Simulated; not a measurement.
# PLiS4Zn, revPBE: a self-consistent calculation at fixed positions

Program: an electronic-structure code (development build), plane waves with its own PAW datasets. The cell is a known structure type with other elements put in, at an estimated volume, with no exact symmetry. It was generated, and needn't be a real material. It carries a charge of -1 e.

## Input

Lengths are in Å, energies in eV and positions fractional. Keys for the starting density, mixing and convergence are left out.

```yaml
crystal:
  lattice:
    - [-0.00716415, 5.63278105, 0.00879846]
    - [5.64330395, -0.00716415, -0.00262171]
    - [2.82010579, 2.80597477, -4.37712536]
  atoms:
    - { symbol: P, position: [0.733831, 0.253556, 0.469464] }
    - { symbol: Li, position: [0.527374, 0.510749, 0.971528] }
    - { symbol: S, position: [0.4161, 0.9506, 0.725972] }
    - { symbol: S, position: [0.103878, 0.146176, 0.232897] }
    - { symbol: S, position: [0.865961, 0.332741, 0.755591] }
    - { symbol: S, position: [0.649868, 0.575761, 0.255604] }
    - { symbol: Zn, position: [0.009213, 0.009054, 0.993943] }
kpoints:
  mp_grid: { grid: [4, 4, 4], shift: [0.0, 0.0, 0.5] }
magnetization:
  spin_polarized: true
scf:
  occupations: { method: fermi_dirac, width: 0.0105 }
hamiltonian:
  pseudopotentials: { kind: paw }
  xc: revpbe
total_charge: -1
basis:
  ecutwfc: 420
```

## Result

- Free energy: -7899.9225 eV per cell, -1128.5604 eV per atom (its zero depends on the PAW datasets)
- Energy extrapolated to zero smearing: -7899.9220 eV per cell
- Valence electrons: 45
- k-points at the start of the run: 32
- Spin: collinear
- Total spin moment of the cell: about 0.6 μB

Electrons near each atom are the smooth valence density's integral over a sphere (radii in Å: P 1.39, Li 1.40, S 1.32, Zn 1.40). The spheres may overlap, only waves up to 11 Å⁻¹ are summed, and the values aren't ionic charges. The spin moments are the program's own, from other spheres that don't overlap.

| Atom | Electrons | Spin moment, μB |
|---|---|---|
| P 1 | 5.96 | 0.08 |
| Li 2 | 3.14 | 0.00 |
| S 3 | 5.90 | 0.01 |
| S 4 | 5.58 | 0.05 |
| S 5 | 5.53 | 0.07 |
| S 6 | 5.80 | 0.02 |
| Zn 7 | 11.91 | 0.01 |

Long-wave Fourier components of the smooth valence density, as the integral over the cell of the density times exp(-iG·r), in electrons:

| h k l | d, Å | Re | Im |
|---|---|---|---|
| 0 1 1 | 4.746 | 8.05 | 4.97 |
| 1 0 0 | 4.745 | 7.62 | 4.94 |
| 0 1 0 | 4.742 | 8.45 | -7.66 |
| 1 0 1 | 4.731 | 9.55 | -4.83 |
| 0 0 1 | 4.380 | 8.94 | 0.24 |
| 1 -1 0 | 3.992 | 8.58 | -1.32 |
| 1 1 1 | 3.982 | 8.35 | -3.49 |
| 1 -1 -1 | 2.955 | 12.7 | 9.19 |
| 1 1 0 | 2.949 | 11.2 | -10.8 |
| 1 -1 1 | 2.946 | 11.7 | -8.68 |
| 1 1 2 | 2.944 | 11.3 | 10.5 |
| 0 2 1 | 2.822 | 3.30 | -0.70 |
| 2 0 1 | 2.816 | 2.19 | 0.30 |
| 1 0 -1 | 2.596 | 6.53 | -0.38 |

This state isn't known to be the ground state.
